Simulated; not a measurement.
# Ni2Se2Ge2, PBE0: a self-consistent calculation at fixed positions

Program: an electronic-structure code (development build), plane waves with its own PAW datasets. The cell is a known structure type with other elements put in, at an estimated volume. It was generated, and needn't be a real material.

## Input

Lengths are in Å, energies in eV and positions fractional. Keys for the starting density, mixing and convergence are left out.

```yaml
crystal:
  lattice:
    - [3.568302, 0.0, 0.0]
    - [0.0, 3.568302, 0.0]
    - [0.0, 0.0, 7.891399]
  atoms:
    - { symbol: Ni, position: [0.0, 0.5, 0.276], spin: 2.0 }
    - { symbol: Ni, position: [0.5, 0.0, 0.724], spin: 2.0 }
    - { symbol: Se, position: [0.0, 0.5, 0.622] }
    - { symbol: Se, position: [0.5, 0.0, 0.378] }
    - { symbol: Ge, position: [0.0, 0.0, 0.0] }
    - { symbol: Ge, position: [0.5, 0.5, 0.0] }
kpoints:
  mp_grid: { grid: [5, 5, 3], shift: [0, 0, 0] }
magnetization:
  spin_polarized: true
scf:
  occupations: { method: fermi_dirac, width: 0.0704 }
hamiltonian:
  pseudopotentials: { kind: paw }
  xc: pbe0
basis:
  ecutwfc: 420
```

## Result

- Free energy: -31206.9892 eV per cell, -5201.1649 eV per atom (its zero depends on the PAW datasets)
- Energy extrapolated to zero smearing: -31206.9846 eV per cell
- Valence electrons: 96
- k-points at the start of the run: 12
- Spin: collinear
- Total spin moment of the cell: about 1.9 μB

Electrons near each atom are the smooth valence density's integral over a sphere (radii in Å: Ni 1.38, Se 1.40, Ge 1.40). The spheres may overlap, only waves up to 11 Å⁻¹ are summed, and the values aren't ionic charges. The spin moments are the program's own, from other spheres that don't overlap.

| Atom | Electrons | Spin moment, μB |
|---|---|---|
| Ni 1 | 17.31 | 0.95 |
| Ni 2 | 17.31 | 0.95 |
| Se 3 | 14.95 | -0.07 |
| Se 4 | 14.95 | -0.07 |
| Ge 5 | 12.95 | 0.06 |
| Ge 6 | 12.95 | 0.06 |

Long-wave Fourier components of the smooth valence density, as its integral over the cell times exp(-iG·r), in electrons:

| h k l | d, Å | Re | Im |
|---|---|---|---|
| 0 0 1 | 7.891 | -1.06 | 0.00 |
| 0 0 2 | 3.946 | -5.69 | 0.00 |
| 0 1 1 | 3.251 | 0.00 | 12.0 |
| 0 1 -1 | 3.251 | 0.00 | -12.0 |
| 1 0 1 | 3.251 | 0.00 | -12.0 |
| 1 0 -1 | 3.251 | 0.00 | 12.0 |
| 0 1 2 | 2.647 | 0.00 | 11.7 |
| 0 1 -2 | 2.647 | 0.00 | -11.7 |
| 1 0 2 | 2.647 | 0.00 | -11.7 |
| 1 0 -2 | 2.647 | 0.00 | 11.7 |
| 0 0 3 | 2.631 | 42.9 | 0.00 |
| 1 1 0 | 2.523 | -26.7 | 0.00 |
| 1 -1 0 | 2.523 | -26.7 | 0.00 |
| 1 1 1 | 2.403 | 33.8 | 0.00 |

This state isn't known to be the ground state.
